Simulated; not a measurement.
# BaRe5, a composed functional: a self-consistent calculation at fixed positions

Program: an electronic-structure code (development build), plane waves with its own PAW datasets. The cell is a known structure type with other elements put in, at an estimated volume. It was generated, and needn't be a real material.

## Input

Lengths are in Å, energies in eV and positions fractional. Keys for the starting density, mixing and convergence are left out.

```yaml
crystal:
  lattice:
    - [5.38565964, 0.0, 0.0]
    - [-2.69282932, 4.66412198, 0.0]
    - [0.0, 0.0, 4.2803136]
  atoms:
    - { symbol: Ba, position: [0.0, 0.0, 0.0] }
    - { symbol: Re, position: [0.3333, 0.6667, 0.0] }
    - { symbol: Re, position: [0.6666, 0.3333, 0.0] }
    - { symbol: Re, position: [0.5, 0.0, 0.5] }
    - { symbol: Re, position: [0.5, 0.5, 0.5] }
    - { symbol: Re, position: [0.0, 0.5, 0.5] }
kpoints:
  mp_grid: { grid: [4, 4, 4], shift: [0.0, 0.0, 0.0] }
magnetization:
  spin_polarized: false
scf:
  occupations: { method: fermi_dirac }
  lower_state_search: "off"
hamiltonian:
  pseudopotentials: { kind: paw }
  xc: { exchange: { rpbe: 0.33, rpw86: 0.67 }, correlation: vwn5 }
basis:
  ecutwfc: 420
```

## Result

- Free energy: -61100.9305 eV per cell, -10183.4884 eV per atom (its zero depends on the PAW datasets)
- Energy extrapolated to zero smearing: -61100.8384 eV per cell
- Valence electrons: 85
- k-points at the start of the run: 21
- Spin: not polarised

Electrons near each atom are the smooth valence density's integral over a sphere (radii in Å: Ba 1.40, Re 1.40). The spheres may overlap, only waves up to 11 Å⁻¹ are summed, and the values aren't ionic charges.

| Atom | Electrons |
|---|---|
| Ba 1 | 7.70 |
| Re 2 | 13.93 |
| Re 3 | 13.93 |
| Re 4 | 14.00 |
| Re 5 | 14.00 |
| Re 6 | 14.00 |

Long-wave Fourier components of the smooth valence density, as its integral over the cell times exp(-iG·r), in electrons:

| h k l | d, Å | Re | Im |
|---|---|---|---|
| 0 1 0 | 4.664 | -16.8 | 0.00 |
| 1 -1 0 | 4.664 | -16.8 | 0.00 |
| 1 0 0 | 4.664 | -16.8 | 0.00 |
| 0 0 1 | 4.280 | -5.31 | 0.00 |
| 0 1 1 | 3.154 | 3.81 | 0.00 |
| 0 1 -1 | 3.154 | 3.81 | 0.00 |
| 1 0 1 | 3.154 | 3.80 | 0.00 |
| 1 0 -1 | 3.154 | 3.80 | 0.00 |
| 1 -1 1 | 3.154 | 3.80 | 0.00 |
| 1 -1 -1 | 3.154 | 3.80 | 0.00 |
| 1 1 0 | 2.693 | 10.0 | 0.00 |
| 1 -2 0 | 2.693 | 10.0 | 0.00 |
| 2 -1 0 | 2.693 | 10.0 | 0.01 |
| 0 2 0 | 2.332 | 13.8 | 0.00 |

This state isn't known to be the ground state.
